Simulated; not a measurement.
# P2K4Be, PBE: a self-consistent calculation at fixed positions

Program: an electronic-structure code (development build), plane waves with its own PAW datasets. The cell is strained, with displaced atoms. It was generated, and needn't be a real material.

## Input

Lengths are in Å, energies in eV and positions fractional. Keys for the starting density, mixing and convergence are left out.

```yaml
crystal:
  lattice:
    - [5.54546, 0.018461, 0.072181]
    - [-2.756742, 4.738198, -0.018987]
    - [0.097552, -3.135342, 8.16438]
  atoms:
    - { symbol: P, position: [0.08258, 0.194001, 0.232278] }
    - { symbol: P, position: [0.894615, 0.796825, 0.746009] }
    - { symbol: K, position: [0.378689, 0.752059, 0.136525] }
    - { symbol: K, position: [0.614286, 0.237382, 0.88208] }
    - { symbol: K, position: [0.186621, 0.415391, 0.619572] }
    - { symbol: K, position: [0.803762, 0.569779, 0.36548] }
    - { symbol: Be, position: [0.985838, 0.015984, 0.037912] }
kpoints:
  mp_grid: { grid: [4, 4, 3], shift: [0.0, 0.0, 0.5] }
magnetization:
  spin_polarized: false
scf:
  occupations: { method: fermi_dirac }
  lower_state_search: "off"
hamiltonian:
  pseudopotentials: { kind: paw }
  xc: pbe
basis:
  ecutwfc: 420
```

## Result

- Free energy: -7755.8927 eV per cell, -1107.9847 eV per atom (its zero depends on the PAW datasets)
- Energy extrapolated to zero smearing: -7755.8917 eV per cell
- Valence electrons: 48
- k-points at the start of the run: 26
- Spin: not polarised

Electrons near each atom are the smooth valence density's integral over a sphere (radii in Å: P 1.39, K 1.40, Be 1.31). The spheres may overlap, only waves up to 11 Å⁻¹ are summed, and the values aren't ionic charges.

| Atom | Electrons |
|---|---|
| P 1 | 4.80 |
| P 2 | 4.29 |
| K 3 | 7.86 |
| K 4 | 7.85 |
| K 5 | 7.86 |
| K 6 | 7.86 |
| Be 7 | 2.52 |

Long-wave Fourier components of the smooth valence density, as its integral over the cell times exp(-iG·r), in electrons:

| h k l | d, Å | Re | Im |
|---|---|---|---|
| 0 0 1 | 8.174 | 2.04 | -1.39 |
| 1 0 0 | 4.735 | 2.17 | 0.45 |
| 1 -1 0 | 4.669 | -1.04 | 0.60 |
| 0 1 -1 | 4.655 | 2.79 | -0.93 |
| 1 -1 1 | 4.477 | -4.73 | 0.04 |
| 0 1 0 | 4.438 | -7.73 | -0.66 |
| 1 0 -1 | 4.431 | -7.38 | 0.62 |
| 0 0 2 | 4.087 | -6.11 | -1.44 |
| 1 0 1 | 3.829 | -9.10 | 0.16 |
| 0 1 -2 | 3.740 | -6.43 | -1.50 |
| 1 -1 -1 | 3.732 | -6.86 | -0.52 |
| 1 -1 2 | 3.454 | 16.6 | -1.13 |
| 0 1 1 | 3.423 | 15.4 | 0.00 |
| 1 0 -2 | 3.387 | 15.0 | 1.14 |

This state isn't known to be the ground state.
